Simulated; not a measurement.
# Os4Na2, LDA: a self-consistent calculation at fixed positions

Program: an electronic-structure code (development build), plane waves with its own PAW datasets. The cell is a known structure type with other elements put in, at an estimated volume. It was generated, and needn't be a real material.

## Input

Lengths are in Å, energies in eV and positions fractional. Keys for the starting density, mixing and convergence are left out.

```yaml
crystal:
  lattice:
    - [0.0, 4.04947307, 0.0]
    - [4.04947307, 0.0, 0.0]
    - [2.02473653, 2.02473653, -6.30962335]
  atoms:
    - { symbol: Os, position: [0.414, 0.414, 0.172], spin: 2, spin_axis: [0.29221, 0.29221, -0.91062] }
    - { symbol: Os, position: [0.164, 0.664, 0.672], spin: -2, spin_axis: [0.29221, 0.29221, -0.91062] }
    - { symbol: Os, position: [0.336, 0.836, 0.328], spin: 2, spin_axis: [0.29221, 0.29221, -0.91062] }
    - { symbol: Os, position: [0.586, 0.586, 0.828], spin: -2, spin_axis: [0.29221, 0.29221, -0.91062] }
    - { symbol: Na, position: [0.0, 0.0, 0.0] }
    - { symbol: Na, position: [0.75, 0.25, 0.5] }
kpoints:
  mp_grid: { grid: [5, 5, 3], shift: [0.0, 0.0, 0.5] }
magnetization:
  noncollinear: true
  spin_orbit: false
scf:
  occupations: { method: cold, width: 0.0183 }
hamiltonian:
  pseudopotentials: { kind: paw }
  xc: lda
basis:
  ecutwfc: 420
```

## Result

- Free energy: -47397.7829 eV per cell, -7899.6305 eV per atom (its zero depends on the PAW datasets)
- Energy extrapolated to zero smearing: -47397.7831 eV per cell
- Valence electrons: 82
- k-points at the start of the run: 24
- Spin: spinor wavefunctions, with every site's spin moment under 0.01 μB

Electrons near each atom are the smooth valence density's integral over a sphere (radii in Å: Os 1.40, Na 1.40). The spheres may overlap, only waves up to 11 Å⁻¹ are summed, and the values aren't ionic charges.

| Atom | Electrons |
|---|---|
| Os 1 | 15.72 |
| Os 2 | 15.72 |
| Os 3 | 15.72 |
| Os 4 | 15.72 |
| Na 5 | 8.62 |
| Na 6 | 8.62 |

Long-wave Fourier components of the smooth valence density, as its integral over the cell times exp(-iG·r), in electrons:

| h k l | d, Å | Re | Im |
|---|---|---|---|
| 0 1 0 | 3.856 | -11.8 | 11.8 |
| 0 1 1 | 3.856 | -11.8 | -11.8 |
| 1 0 0 | 3.856 | -11.8 | -11.8 |
| 1 0 1 | 3.856 | -11.8 | 11.8 |
| 0 0 2 | 3.155 | -7.62 | 0.00 |
| 0 1 2 | 2.917 | 7.35 | -7.35 |
| 0 1 -1 | 2.917 | 7.35 | 7.35 |
| 1 0 2 | 2.917 | 7.35 | 7.35 |
| 1 0 -1 | 2.917 | 7.35 | -7.35 |
| 1 1 0 | 2.607 | 27.1 | 0.00 |
| 1 1 2 | 2.607 | 27.1 | 0.00 |
| 1 -1 1 | 2.607 | 27.1 | 0.00 |
| 1 -1 -1 | 2.607 | 27.1 | 0.00 |
| 0 1 3 | 2.142 | 16.1 | 16.1 |

This state isn't known to be the ground state.
